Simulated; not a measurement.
# Cs2Au2Zr2, a composed functional: a self-consistent calculation at fixed positions

Program: an electronic-structure code (development build), plane waves with its own PAW datasets. The cell is a known structure type with other elements put in, at an estimated volume, with no exact symmetry. It was generated, and needn't be a real material.

## Input

Lengths are in Å, energies in eV and positions fractional. Keys for the starting density, mixing and convergence are left out.

```yaml
crystal:
  lattice:
    - [6.05461764, 0.02379325, -0.0553722]
    - [0.0204069, 5.18516997, -0.02582925]
    - [-0.06393937, -0.03477567, 6.96037497]
  atoms:
    - { symbol: Cs, position: [0.240687, 0.49199, 0.707739] }
    - { symbol: Cs, position: [0.741588, 0.508086, 0.293598] }
    - { symbol: Au, position: [0.994677, 0.006314, 0.998829] }
    - { symbol: Au, position: [0.503466, 0.986031, 0.998162] }
    - { symbol: Zr, position: [0.249601, 0.997398, 0.294617] }
    - { symbol: Zr, position: [0.759384, 0.008567, 0.709137] }
kpoints:
  mp_grid: { grid: [3, 4, 3], shift: [0.0, 0.5, 0.5] }
magnetization:
  spin_polarized: false
scf:
  occupations: { method: methfessel_paxton, width: 0.044 }
  lower_state_search: "off"
hamiltonian:
  pseudopotentials: { kind: paw }
  xc: { exchange: { b88: 0.32, rpw86: 0.68 }, correlation: pbe }
basis:
  ecutwfc: 420
```

## Result

- Free energy: -46289.4105 eV per cell, -7714.9017 eV per atom (its zero depends on the PAW datasets)
- Energy extrapolated to zero smearing: -46289.4104 eV per cell
- Valence electrons: 80
- k-points at the start of the run: 18
- Spin: not polarised

Electrons near each atom are the smooth valence density's integral over a sphere (radii in Å: Cs 1.40, Au 1.40, Zr 1.40). The spheres may overlap, only waves up to 11 Å⁻¹ are summed, and the values aren't ionic charges.

| Atom | Electrons |
|---|---|
| Cs 1 | 6.69 |
| Cs 2 | 6.69 |
| Au 3 | 18.02 |
| Au 4 | 17.95 |
| Zr 5 | 10.01 |
| Zr 6 | 10.08 |

Long-wave Fourier components of the smooth valence density, as its integral over the cell times exp(-iG·r), in electrons:

| h k l | d, Å | Re | Im |
|---|---|---|---|
| 0 0 1 | 6.959 | 25.5 | 0.41 |
| 1 0 0 | 6.054 | 0.63 | 0.91 |
| 0 1 0 | 5.185 | 38.3 | 0.44 |
| 1 0 -1 | 4.609 | 5.75 | 0.02 |
| 1 0 1 | 4.527 | -6.01 | 1.94 |
| 0 1 -1 | 4.178 | 26.6 | 0.45 |
| 0 1 1 | 4.138 | 28.4 | 1.08 |
| 1 1 0 | 3.953 | 0.54 | -1.11 |
| 1 -1 0 | 3.923 | 0.41 | 2.62 |
| 0 0 2 | 3.480 | 8.01 | 0.85 |
| 1 1 -1 | 3.466 | 20.3 | -0.91 |
| 1 -1 -1 | 3.424 | 20.1 | 2.87 |
| 1 -1 1 | 3.411 | -20.2 | 2.23 |
| 1 1 1 | 3.409 | -20.1 | -0.58 |

This state isn't known to be the ground state.
